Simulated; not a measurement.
# CdTe, r2SCANh: a self-consistent calculation at fixed positions

Program: an electronic-structure code (development build), plane waves with its own PAW datasets. The cell matches entry 1010539 of the Crystallography Open Database, at 1.029 times its volume per atom.

## Input

Lengths are in Å, energies in eV and positions fractional. Keys for the starting density, mixing and convergence are left out.

```yaml
crystal:
  lattice:
    - [0.0, 3.235455, 3.235455]
    - [3.235455, 0.0, 3.235455]
    - [3.235455, 3.235455, 0.0]
  atoms:
    - { symbol: Cd, position: [0.0, 0.0, 0.0] }
    - { symbol: Te, position: [0.25, 0.25, 0.25] }
kpoints:
  mp_grid: { grid: [3, 3, 3], shift: [0, 0, 0] }
magnetization:
  spin_polarized: false
scf:
  occupations: { method: gaussian, width: 0.1085 }
hamiltonian:
  pseudopotentials: { kind: paw }
  xc: r2scanh
basis:
  ecutwfc: 500
```

## Result

The hybrid ran on the mesh above. Its free energy and density were then corrected to a 5×5×5 mesh, by adding the change that an r2SCAN run showed between the two meshes.

- Free energy: -15264.0590 eV per cell, -7632.0295 eV per atom (its zero depends on the PAW datasets)
- Valence electrons: 36
- k-points at the start of the run: 4
- Spin: not polarised

Electrons near each atom are the smooth valence density's integral over a sphere (radii in Å: Cd 1.40, Te 1.40). The spheres may overlap, only waves up to 11 Å⁻¹ are summed, and the values aren't ionic charges.

| Atom | Electrons |
|---|---|
| Cd 1 | 18.72 |
| Te 2 | 14.21 |

Long-wave Fourier components of the smooth valence density, as its integral over the cell times exp(-iG·r), in electrons:

| h k l | d, Å | Re | Im |
|---|---|---|---|
| 0 0 1 | 3.736 | 15.2 | -11.1 |
| 0 1 0 | 3.736 | 15.2 | -11.1 |
| 1 0 0 | 3.736 | 15.2 | -11.1 |
| 1 1 1 | 3.736 | 15.2 | 11.1 |
| 0 1 1 | 3.236 | 4.09 | 0.00 |
| 1 0 1 | 3.236 | 4.09 | 0.00 |
| 1 1 0 | 3.236 | 4.09 | 0.00 |
| 1 2 1 | 2.288 | 17.8 | 0.00 |
| 2 1 1 | 2.288 | 17.8 | 0.00 |
| 0 1 -1 | 2.288 | 17.8 | 0.00 |
| 1 0 -1 | 2.288 | 17.8 | 0.00 |
| 1 1 2 | 2.288 | 17.8 | 0.00 |
| 1 -1 0 | 2.288 | 17.8 | 0.00 |
| 0 1 2 | 1.951 | 8.96 | 5.72 |

This state isn't known to be the ground state.
